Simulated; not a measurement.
# Lu2S2O2N, PBE: a self-consistent calculation at fixed positions

Program: an electronic-structure code (development build), plane waves with its own PAW datasets. The cell is a crystal's, with a point defect. It was generated, and needn't be a real material.

## Input

Lengths are in Å, energies in eV and positions fractional. Keys for the starting density, mixing and convergence are left out.

```yaml
crystal:
  lattice:
    - [3.930367, 0.005056, -0.011365]
    - [0.005056, 3.941625, -0.03283]
    - [-0.01984, -0.057311, 6.835285]
  atoms:
    - { symbol: Lu, position: [0.182986, 0.275765, 0.201888] }
    - { symbol: Lu, position: [0.704057, 0.736901, 0.789856] }
    - { symbol: S, position: [0.27208, 0.235859, 0.641546] }
    - { symbol: S, position: [0.756904, 0.741766, 0.36613] }
    - { symbol: O, position: [0.772708, 0.301253, 0.022129] }
    - { symbol: O, position: [0.248294, 0.804502, 0.003122] }
    - { symbol: "N", position: [0.809292, 0.226636, 0.539509] }
kpoints:
  mp_grid: { grid: [5, 5, 3], shift: [0.5, 0.0, 0.0] }
magnetization:
  spin_polarized: false
scf:
  occupations: { method: fermi_dirac, width: 0.1279 }
  lower_state_search: "off"
hamiltonian:
  pseudopotentials: { kind: paw }
  xc: pbe
basis:
  ecutwfc: 420
```

## Result

- Free energy: -32791.8696 eV per cell, -4684.5528 eV per atom (its zero depends on the PAW datasets)
- Energy extrapolated to zero smearing: -32791.8105 eV per cell
- Valence electrons: 79
- k-points at the start of the run: 38
- Spin: not polarised

Electrons near each atom are the smooth valence density's integral over a sphere (radii in Å: Lu 1.40, S 1.32, O 0.95, N 1.02). The spheres may overlap, only waves up to 11 Å⁻¹ are summed, and the values aren't ionic charges.

| Atom | Electrons |
|---|---|
| Lu 1 | 22.97 |
| Lu 2 | 22.75 |
| S 3 | 5.42 |
| S 4 | 5.21 |
| O 5 | 5.64 |
| O 6 | 5.60 |
| N 7 | 4.58 |

Long-wave Fourier components of the smooth valence density, as its integral over the cell times exp(-iG·r), in electrons:

| h k l | d, Å | Re | Im |
|---|---|---|---|
| 0 0 1 | 6.835 | 12.9 | 0.65 |
| 0 1 0 | 3.941 | -3.97 | -3.58 |
| 1 0 0 | 3.930 | 4.26 | 4.36 |
| 0 1 -1 | 3.439 | 28.3 | 0.40 |
| 0 0 2 | 3.417 | -19.4 | -4.83 |
| 1 0 -1 | 3.416 | 29.2 | 8.42 |
| 1 0 1 | 3.399 | -27.8 | -16.6 |
| 0 1 1 | 3.390 | -31.6 | 4.42 |
| 1 1 0 | 2.787 | -24.8 | -14.1 |
| 1 -1 0 | 2.780 | 23.2 | 10.9 |
| 0 1 -2 | 2.603 | 26.0 | -3.73 |
| 1 1 -1 | 2.595 | -2.35 | -5.55 |
| 1 0 -2 | 2.586 | 16.9 | 6.98 |
| 1 -1 1 | 2.582 | 4.75 | 2.73 |

This state isn't known to be the ground state.
